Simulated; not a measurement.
# Cd2P8, a composed functional: a self-consistent calculation at fixed positions

Program: an electronic-structure code (development build), plane waves with its own PAW datasets. The cell is strained, with displaced atoms. It was generated, and needn't be a real material.

## Input

Lengths are in Å, energies in eV and positions fractional. Keys for the starting density, mixing and convergence are left out.

```yaml
crystal:
  lattice:
    - [5.374102, 0.093678, 0.07202]
    - [0.092256, 5.219666, 0.064142]
    - [1.38846, 0.11578, 7.559897]
  atoms:
    - { symbol: Cd, position: [0.005309, 0.981696, 0.997954] }
    - { symbol: Cd, position: [0.99861, 0.499201, 0.484506] }
    - { symbol: P, position: [0.275002, 0.307532, 0.765997] }
    - { symbol: P, position: [0.739998, 0.815059, 0.738086] }
    - { symbol: P, position: [0.733483, 0.697457, 0.245898] }
    - { symbol: P, position: [0.246766, 0.186975, 0.247604] }
    - { symbol: P, position: [0.406152, 0.922723, 0.398101] }
    - { symbol: P, position: [0.580349, 0.388401, 0.097743] }
    - { symbol: P, position: [0.599725, 0.104216, 0.597552] }
    - { symbol: P, position: [0.41778, 0.605162, 0.896819] }
kpoints:
  mp_grid: { grid: [4, 4, 3], shift: [0.0, 0.5, 0.0] }
magnetization:
  spin_polarized: false
scf:
  occupations: { method: gaussian, width: 0.2163 }
  lower_state_search: "off"
hamiltonian:
  pseudopotentials: { kind: paw }
  xc: { exchange: { rpw86: 0.58, rpbe: 0.42 }, correlation: lyp }
basis:
  ecutwfc: 420
```

## Result

- Free energy: -22688.7667 eV per cell, -2268.8767 eV per atom (its zero depends on the PAW datasets)
- Energy extrapolated to zero smearing: -22688.7666 eV per cell
- Valence electrons: 80
- k-points at the start of the run: 24
- Spin: not polarised

Electrons near each atom are the smooth valence density's integral over a sphere (radii in Å: Cd 1.40, P 1.39). The spheres may overlap, only waves up to 11 Å⁻¹ are summed, and the values aren't ionic charges.

| Atom | Electrons |
|---|---|
| Cd 1 | 18.70 |
| Cd 2 | 18.69 |
| P 3 | 4.77 |
| P 4 | 4.87 |
| P 5 | 4.66 |
| P 6 | 4.89 |
| P 7 | 4.94 |
| P 8 | 4.79 |
| P 9 | 4.96 |
| P 10 | 4.94 |

Long-wave Fourier components of the smooth valence density, as its integral over the cell times exp(-iG·r), in electrons:

| h k l | d, Å | Re | Im |
|---|---|---|---|
| 0 0 1 | 7.539 | 0.33 | -1.54 |
| 1 0 0 | 5.271 | 21.5 | -0.34 |
| 0 1 0 | 5.216 | 0.70 | 1.31 |
| 1 0 1 | 4.774 | -0.58 | -3.16 |
| 0 1 1 | 4.338 | 24.0 | 3.11 |
| 0 1 -1 | 4.242 | 24.4 | 0.32 |
| 1 0 -1 | 3.974 | 0.08 | 0.46 |
| 0 0 2 | 3.769 | 23.1 | 3.36 |
| 1 1 0 | 3.764 | -6.40 | 1.42 |
| 1 -1 0 | 3.653 | 6.14 | -2.47 |
| 1 1 1 | 3.599 | 28.7 | 3.44 |
| 1 -1 1 | 3.450 | 28.8 | -0.36 |
| 1 0 2 | 3.392 | 32.4 | 2.79 |
| 1 1 -1 | 3.176 | 37.3 | -0.55 |

This state isn't known to be the ground state.
